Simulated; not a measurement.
# Ag3Fe3Te6, a composed functional: a self-consistent calculation at fixed positions

Program: an electronic-structure code (development build), plane waves with its own PAW datasets. The cell is disordered. It was generated, and needn't be a real material.

## Input

Lengths are in Å, energies in eV and positions fractional. Keys for the starting density, mixing and convergence are left out.

```yaml
crystal:
  lattice:
    - [6.869052, -0.159551, -0.907963]
    - [-0.917042, 6.784945, -1.004634]
    - [0.652825, 0.319451, 6.397092]
  atoms:
    - { symbol: Ag, position: [0.729036, 0.257004, 0.242373] }
    - { symbol: Fe, position: [0.05517, 0.650854, 0.300317] }
    - { symbol: Fe, position: [0.119297, 0.034865, 0.617221] }
    - { symbol: Fe, position: [0.094497, 0.22427, 0.036623] }
    - { symbol: Te, position: [0.371493, 0.42462, 0.366522] }
    - { symbol: Te, position: [0.474557, 0.289205, 0.860627] }
    - { symbol: Te, position: [0.699228, 0.024969, 0.610484] }
    - { symbol: Te, position: [0.07345, 0.447462, 0.679504] }
    - { symbol: Te, position: [0.353573, 0.984589, 0.253891] }
    - { symbol: Te, position: [0.706474, 0.604646, 0.648419] }
    - { symbol: Ag, position: [0.372962, 0.794782, 0.816257] }
    - { symbol: Ag, position: [0.660673, 0.660171, 0.118171] }
kpoints:
  mp_grid: { grid: [3, 3, 3], shift: [0.0, 0.5, 0.5] }
magnetization:
  spin_polarized: false
scf:
  occupations: { method: gaussian, width: 0.2711 }
  lower_state_search: "off"
hamiltonian:
  pseudopotentials: { kind: paw }
  xc: { exchange: { rpbe: 0.86, rpw86: 0.14 }, correlation: pbe }
basis:
  ecutwfc: 420
```

## Result

- Free energy: -78233.9770 eV per cell, -6519.4981 eV per atom (its zero depends on the PAW datasets)
- Energy extrapolated to zero smearing: -78233.5464 eV per cell
- Valence electrons: 201
- k-points at the start of the run: 14
- Spin: not polarised

Electrons near each atom are the smooth valence density's integral over a sphere (radii in Å: Ag 1.40, Fe 1.40, Te 1.40). The spheres may overlap, only waves up to 11 Å⁻¹ are summed, and the values aren't ionic charges.

| Atom | Electrons |
|---|---|
| Ag 1 | 17.95 |
| Fe 2 | 15.03 |
| Fe 3 | 15.10 |
| Fe 4 | 15.09 |
| Te 5 | 14.06 |
| Te 6 | 14.03 |
| Te 7 | 14.03 |
| Te 8 | 14.03 |
| Te 9 | 14.00 |
| Te 10 | 14.06 |
| Ag 11 | 17.95 |
| Ag 12 | 17.93 |

Long-wave Fourier components of the smooth valence density, as its integral over the cell times exp(-iG·r), in electrons:

| h k l | d, Å | Re | Im |
|---|---|---|---|
| 1 0 0 | 6.860 | -14.4 | -6.95 |
| 0 1 0 | 6.812 | -9.54 | -8.72 |
| 0 0 1 | 6.393 | -6.33 | -1.49 |
| 1 -1 0 | 5.210 | -0.07 | -4.21 |
| 0 1 -1 | 4.953 | 3.05 | -14.0 |
| 1 0 -1 | 4.789 | -20.9 | -0.93 |
| 1 0 1 | 4.573 | -4.78 | -2.97 |
| 1 1 0 | 4.529 | -5.73 | -21.0 |
| 0 1 1 | 4.417 | -9.24 | 5.02 |
| 1 -1 1 | 4.146 | -9.01 | 11.0 |
| 1 -1 -1 | 3.939 | 21.8 | -5.51 |
| 1 1 -1 | 3.896 | -13.3 | -20.4 |
| 1 1 1 | 3.523 | 6.41 | -28.0 |
| 2 0 0 | 3.430 | -9.18 | -29.8 |

This state isn't known to be the ground state.
